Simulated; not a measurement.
# Au4Mg2Si2, a composed functional: a self-consistent calculation at fixed positions

Program: an electronic-structure code (development build), plane waves with its own PAW datasets. The cell is a known structure type with other elements put in, at an estimated volume. It was generated, and needn't be a real material.

## Input

Lengths are in Å, energies in eV and positions fractional. Keys for the starting density, mixing and convergence are left out.

```yaml
crystal:
  lattice:
    - [2.189287, 3.791956, 0.0]
    - [-2.189287, 3.791956, 0.0]
    - [0.0, 0.0, 8.49532]
  atoms:
    - { symbol: Au, position: [0.3333, 0.3334, 0.08837] }
    - { symbol: Au, position: [0.6666, 0.6667, 0.58837] }
    - { symbol: Au, position: [0.3333, 0.3334, 0.41163] }
    - { symbol: Au, position: [0.6667, 0.6667, 0.91163] }
    - { symbol: Mg, position: [0.6667, 0.6666, 0.25] }
    - { symbol: Mg, position: [0.3334, 0.3333, 0.75] }
    - { symbol: Si, position: [0.0, 0.0, 0.0] }
    - { symbol: Si, position: [0.0, 0.0, 0.5] }
kpoints:
  mp_grid: { grid: [5, 5, 2], shift: [0.0, 0.0, 0.0] }
magnetization:
  spin_polarized: false
scf:
  occupations: { method: fermi_dirac }
  lower_state_search: "off"
hamiltonian:
  pseudopotentials: { kind: paw }
  xc: { exchange: rpw86, correlation: pbe }
basis:
  ecutwfc: 420
```

## Result

- Free energy: -58079.4929 eV per cell, -7259.9366 eV per atom (its zero depends on the PAW datasets)
- Energy extrapolated to zero smearing: -58079.4157 eV per cell
- Valence electrons: 104
- k-points at the start of the run: 26
- Spin: not polarised

Electrons near each atom are the smooth valence density's integral over a sphere (radii in Å: Au 1.40, Mg 1.40, Si 1.40). The spheres may overlap, only waves up to 11 Å⁻¹ are summed, and the values aren't ionic charges.

| Atom | Electrons |
|---|---|
| Au 1 | 17.99 |
| Au 2 | 17.99 |
| Au 3 | 17.99 |
| Au 4 | 17.99 |
| Mg 5 | 8.97 |
| Mg 6 | 8.97 |
| Si 7 | 3.33 |
| Si 8 | 3.33 |

Long-wave Fourier components of the smooth valence density, as its integral over the cell times exp(-iG·r), in electrons:

| h k l | d, Å | Re | Im |
|---|---|---|---|
| 0 0 2 | 4.248 | 14.1 | 0.00 |
| 0 1 0 | 3.792 | -32.0 | 0.01 |
| 1 0 0 | 3.792 | -32.0 | 0.00 |
| 1 1 0 | 3.792 | -32.0 | 0.00 |
| 0 1 1 | 3.463 | -10.9 | 0.01 |
| 0 1 -1 | 3.463 | 10.9 | -0.01 |
| 1 0 1 | 3.463 | -10.9 | 0.00 |
| 1 0 -1 | 3.463 | 10.9 | 0.01 |
| 1 1 1 | 3.463 | 10.9 | 0.00 |
| 1 1 -1 | 3.463 | -10.9 | 0.01 |
| 0 1 2 | 2.829 | -1.19 | 0.01 |
| 0 1 -2 | 2.829 | -1.19 | 0.01 |
| 1 0 2 | 2.829 | -1.20 | 0.00 |
| 1 0 -2 | 2.829 | -1.19 | -0.01 |

This state isn't known to be the ground state.
